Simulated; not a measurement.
# Pb2Se2, PBE: a self-consistent calculation at fixed positions

Program: an electronic-structure code (development build), plane waves with its own PAW datasets. The cell is strained, with displaced atoms. It was generated, and needn't be a real material.

## Input

Lengths are in Å, energies in eV and positions fractional. Keys for the starting density, mixing and convergence are left out.

```yaml
crystal:
  lattice:
    - [-3.029113, 6.053621, 3.023559]
    - [3.050105, 0.005138, 3.034276]
    - [3.064023, 3.048655, -0.008779]
  atoms:
    - { symbol: Pb, position: [0.016295, 0.059225, 0.997563] }
    - { symbol: Pb, position: [0.476377, 0.385612, 0.029515] }
    - { symbol: Se, position: [0.257355, 0.798932, 0.537708] }
    - { symbol: Se, position: [0.753981, 0.264299, 0.492453] }
kpoints:
  mp_grid: { grid: [3, 5, 5], shift: [0.0, 0.5, 0.5] }
magnetization:
  spin_polarized: false
scf:
  occupations: { method: fermi_dirac }
  lower_state_search: "off"
hamiltonian:
  pseudopotentials: { kind: paw }
  xc: pbe
basis:
  ecutwfc: 420
```

## Result

- Free energy: -34752.3089 eV per cell, -8688.0772 eV per atom (its zero depends on the PAW datasets)
- Energy extrapolated to zero smearing: -34752.3081 eV per cell
- Valence electrons: 60
- k-points at the start of the run: 38
- Spin: not polarised

Electrons near each atom are the smooth valence density's integral over a sphere (radii in Å: Pb 1.40, Se 1.40). The spheres may overlap, only waves up to 11 Å⁻¹ are summed, and the values aren't ionic charges.

| Atom | Electrons |
|---|---|
| Pb 1 | 11.89 |
| Pb 2 | 12.01 |
| Se 3 | 15.14 |
| Se 4 | 14.94 |

Long-wave Fourier components of the smooth valence density, as its integral over the cell times exp(-iG·r), in electrons:

| h k l | d, Å | Re | Im |
|---|---|---|---|
| 1 0 0 | 6.997 | -0.26 | -2.95 |
| 0 1 1 | 3.683 | -5.18 | -5.84 |
| 1 0 1 | 3.677 | 3.64 | -0.94 |
| 0 1 0 | 3.664 | 4.18 | -9.51 |
| 0 0 1 | 3.528 | -6.54 | 0.80 |
| 1 1 1 | 3.514 | -7.47 | 9.07 |
| 1 -1 0 | 3.507 | -7.92 | -6.20 |
| 2 0 0 | 3.498 | -7.24 | 2.46 |
| 1 -1 -1 | 3.052 | 35.1 | 4.55 |
| 2 0 1 | 3.036 | 36.3 | -4.18 |
| 1 1 0 | 3.036 | 32.8 | -2.85 |
| 1 0 -1 | 2.800 | -2.38 | -3.22 |
| 2 -1 0 | 2.784 | -1.32 | 3.74 |
| 2 1 1 | 2.784 | 6.35 | -10.7 |

This state isn't known to be the ground state.
